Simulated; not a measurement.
# Bi2K6, a composed functional: a self-consistent calculation at fixed positions

Program: an electronic-structure code (development build), plane waves with its own PAW datasets. The cell is disordered. It was generated, and needn't be a real material.

## Input

Lengths are in Å, energies in eV and positions fractional. Keys for the starting density, mixing and convergence are left out.

```yaml
crystal:
  lattice:
    - [7.20192, 0.646805, -0.63723]
    - [0.539124, 7.56543, -1.040688]
    - [0.460877, -2.65894, 7.450473]
  atoms:
    - { symbol: Bi, position: [0.730276, 0.553504, 0.620262] }
    - { symbol: Bi, position: [0.040194, 0.715591, 0.505682] }
    - { symbol: K, position: [0.307299, 0.496415, 0.740799] }
    - { symbol: K, position: [0.627463, 0.028658, 0.657584] }
    - { symbol: K, position: [0.023084, 0.103261, 0.393758] }
    - { symbol: K, position: [0.897756, 0.570001, 0.045772] }
    - { symbol: K, position: [0.19645, 0.06329, 0.931481] }
    - { symbol: K, position: [0.440348, 0.560858, 0.237018] }
kpoints:
  mp_grid: { grid: [3, 3, 3], shift: [0.5, 0.0, 0.0] }
magnetization:
  spin_polarized: false
scf:
  occupations: { method: fermi_dirac }
  lower_state_search: "off"
hamiltonian:
  pseudopotentials: { kind: paw }
  xc: { exchange: { rpbe: 0.21, pbe: 0.79 }, correlation: pbe }
basis:
  ecutwfc: 420
```

## Result

- Free energy: -34032.3433 eV per cell, -4254.0429 eV per atom (its zero depends on the PAW datasets)
- Energy extrapolated to zero smearing: -34032.2917 eV per cell
- Valence electrons: 84
- k-points at the start of the run: 14
- Spin: not polarised

Electrons near each atom are the smooth valence density's integral over a sphere (radii in Å: Bi 1.40, K 1.40). The spheres may overlap, only waves up to 11 Å⁻¹ are summed, and the values aren't ionic charges.

| Atom | Electrons |
|---|---|
| Bi 1 | 12.87 |
| Bi 2 | 12.91 |
| K 3 | 7.86 |
| K 4 | 7.84 |
| K 5 | 7.84 |
| K 6 | 7.85 |
| K 7 | 7.83 |
| K 8 | 7.84 |

Long-wave Fourier components of the smooth valence density, as the integral over the cell of the density times exp(-iG·r), in electrons:

| h k l | d, Å | Re | Im |
|---|---|---|---|
| 1 0 0 | 7.151 | 12.4 | 1.56 |
| 0 0 1 | 7.053 | -18.8 | 12.4 |
| 0 1 0 | 6.725 | -16.3 | 14.2 |
| 0 1 -1 | 6.579 | 2.49 | -9.14 |
| 1 1 0 | 5.354 | 1.04 | -0.70 |
| 1 1 -1 | 5.206 | -2.69 | 0.10 |
| 1 0 1 | 5.087 | -11.1 | -14.9 |
| 1 0 -1 | 4.958 | -1.26 | -3.77 |
| 1 -1 1 | 4.545 | 5.84 | -1.88 |
| 1 -1 0 | 4.543 | 8.88 | -12.9 |
| 0 1 1 | 4.038 | 1.80 | -9.44 |
| 0 1 -2 | 3.944 | -3.47 | -9.57 |
| 0 2 -1 | 3.771 | 7.89 | -5.35 |
| 1 1 1 | 3.699 | -9.97 | -18.0 |

This state isn't known to be the ground state.
